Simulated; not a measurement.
# Cu2O6V2, r2SCAN: a self-consistent calculation at fixed positions

Program: an electronic-structure code (development build), plane waves with its own PAW datasets. The cell is strained, with displaced atoms. It was generated, and needn't be a real material.

## Input

Lengths are in Å, energies in eV and positions fractional. Keys for the starting density, mixing and convergence are left out.

```yaml
crystal:
  lattice:
    - [2.403928, 4.164141, -0.041392]
    - [-2.611304, 4.28387, -0.028652]
    - [0.057082, -2.854235, 4.807615]
  atoms:
    - { symbol: Cu, position: [0.138061, 0.142697, 0.424512] }
    - { symbol: Cu, position: [0.876761, 0.851714, 0.573819] }
    - { symbol: O, position: [0.446539, 0.721601, 0.229821] }
    - { symbol: O, position: [0.072754, 0.454351, 0.236676] }
    - { symbol: O, position: [0.718226, 0.059368, 0.222568] }
    - { symbol: O, position: [0.553163, 0.2757, 0.765203] }
    - { symbol: O, position: [0.92121, 0.543481, 0.756912] }
    - { symbol: O, position: [0.294279, 0.927518, 0.770531] }
    - { symbol: V, position: [0.347571, 0.365307, 0.060513] }
    - { symbol: V, position: [0.654161, 0.65046, 0.941489] }
kpoints:
  mp_grid: { grid: [5, 4, 4], shift: [0.5, 0.0, 0.5] }
magnetization:
  spin_polarized: false
scf:
  occupations: { method: fermi_dirac }
  lower_state_search: "off"
hamiltonian:
  pseudopotentials: { kind: paw }
  xc: r2scan
basis:
  ecutwfc: 500
```

## Result

- Free energy: -22511.2780 eV per cell, -2251.1278 eV per atom (its zero depends on the PAW datasets)
- Energy extrapolated to zero smearing: -22511.2589 eV per cell
- Valence electrons: 100
- k-points at the start of the run: 40
- Spin: not polarised

Electrons near each atom are the smooth valence density's integral over a sphere (radii in Å: Cu 1.40, O 0.95, V 1.40). The spheres may overlap, only waves up to 11 Å⁻¹ are summed, and the values aren't ionic charges.

| Atom | Electrons |
|---|---|
| Cu 1 | 18.64 |
| Cu 2 | 18.63 |
| O 3 | 5.75 |
| O 4 | 5.77 |
| O 5 | 5.73 |
| O 6 | 5.72 |
| O 7 | 5.77 |
| O 8 | 5.75 |
| V 9 | 13.56 |
| V 10 | 13.71 |

Long-wave Fourier components of the smooth valence density, as its integral over the cell times exp(-iG·r), in electrons:

| h k l | d, Å | Re | Im |
|---|---|---|---|
| 0 0 1 | 4.784 | -7.10 | -0.20 |
| 0 1 0 | 4.205 | 5.36 | 1.25 |
| 1 1 -1 | 4.067 | 4.27 | 0.03 |
| 1 0 0 | 4.034 | 7.85 | -0.69 |
| 0 1 -1 | 3.759 | -13.9 | 0.32 |
| 1 0 -1 | 3.658 | -15.4 | 1.04 |
| 1 1 0 | 3.612 | -13.4 | 0.26 |
| 0 1 1 | 2.776 | -35.6 | 0.15 |
| 1 1 -2 | 2.756 | -36.3 | 1.64 |
| 1 0 1 | 2.716 | -37.9 | 0.89 |
| 1 2 -1 | 2.505 | 30.6 | -1.98 |
| 1 -1 0 | 2.505 | 28.9 | -0.73 |
| 0 1 -2 | 2.409 | -4.83 | -0.34 |
| 2 1 -1 | 2.404 | 28.1 | -2.89 |

This state isn't known to be the ground state.
